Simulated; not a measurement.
# PAlH2, PBE: a self-consistent calculation at fixed positions

Program: an electronic-structure code (development build), plane waves with its own PAW datasets. The system is an isolated atom, molecule or cluster in a periodic box.

## Input

Lengths are in Å, energies in eV and positions fractional. Keys for the starting density, mixing and convergence are left out.

```yaml
crystal:
  lattice:
    - [9.373243, 0.0, 0.0]
    - [0.0, 9.564191, 0.0]
    - [0.0, 0.0, 11.335389]
  atoms:
    - { symbol: P, position: [0.474227848, 0.597142606, 0.59608186] }
    - { symbol: Al, position: [0.430616712, 0.482275035, 0.44942342] }
    - { symbol: H, position: [0.58893575, 0.574857306, 0.660090629] }
    - { symbol: H, position: [0.41106425, 0.402857394, 0.339909371] }
kpoints:
  mp_grid: { grid: [1, 1, 1], shift: [0.0, 0.0, 0.0] }
magnetization:
  spin_polarized: false
scf:
  occupations: { method: fermi_dirac }
  lower_state_search: "off"
hamiltonian:
  pseudopotentials: { kind: paw }
  xc: pbe
basis:
  ecutwfc: 420
```

## Result

- Free energy: -1321.6463 eV per cell, -330.4116 eV per atom (its zero depends on the PAW datasets)
- Energy extrapolated to zero smearing: -1321.6462 eV per cell
- Valence electrons: 10
- k-points at the start of the run: 1
- Spin: not polarised

Electrons near each atom are the smooth valence density's integral over a sphere (radii in Å: P 1.39, Al 1.40, H 0.66). The spheres may overlap, only waves up to 11 Å⁻¹ are summed, and the values aren't ionic charges.

| Atom | Electrons |
|---|---|
| P 1 | 4.83 |
| Al 2 | 2.37 |
| H 3 | 0.79 |
| H 4 | 0.71 |

Long-wave Fourier components of the smooth valence density, as its integral over the cell times exp(-iG·r), in electrons:

| h k l | d, Å | Re | Im |
|---|---|---|---|
| 0 0 1 | 11.335 | -7.38 | 2.04 |
| 0 1 0 | 9.564 | -7.79 | 2.32 |
| 1 0 0 | 9.373 | -8.42 | -1.76 |
| 0 1 1 | 7.310 | 3.44 | -3.32 |
| 0 1 -1 | 7.310 | 8.04 | -0.37 |
| 1 0 1 | 7.223 | 5.66 | -0.49 |
| 1 0 -1 | 7.223 | 6.81 | 3.19 |
| 1 1 0 | 6.694 | 6.33 | -0.74 |
| 1 -1 0 | 6.694 | 6.78 | 3.45 |
| 1 1 1 | 5.764 | -2.32 | 2.33 |
| 1 1 -1 | 5.764 | -7.26 | -1.10 |
| 1 -1 1 | 5.764 | -6.34 | -1.75 |
| 1 -1 -1 | 5.764 | -3.49 | -3.67 |
| 0 0 2 | 5.668 | 2.05 | -2.75 |

This state isn't known to be the ground state.
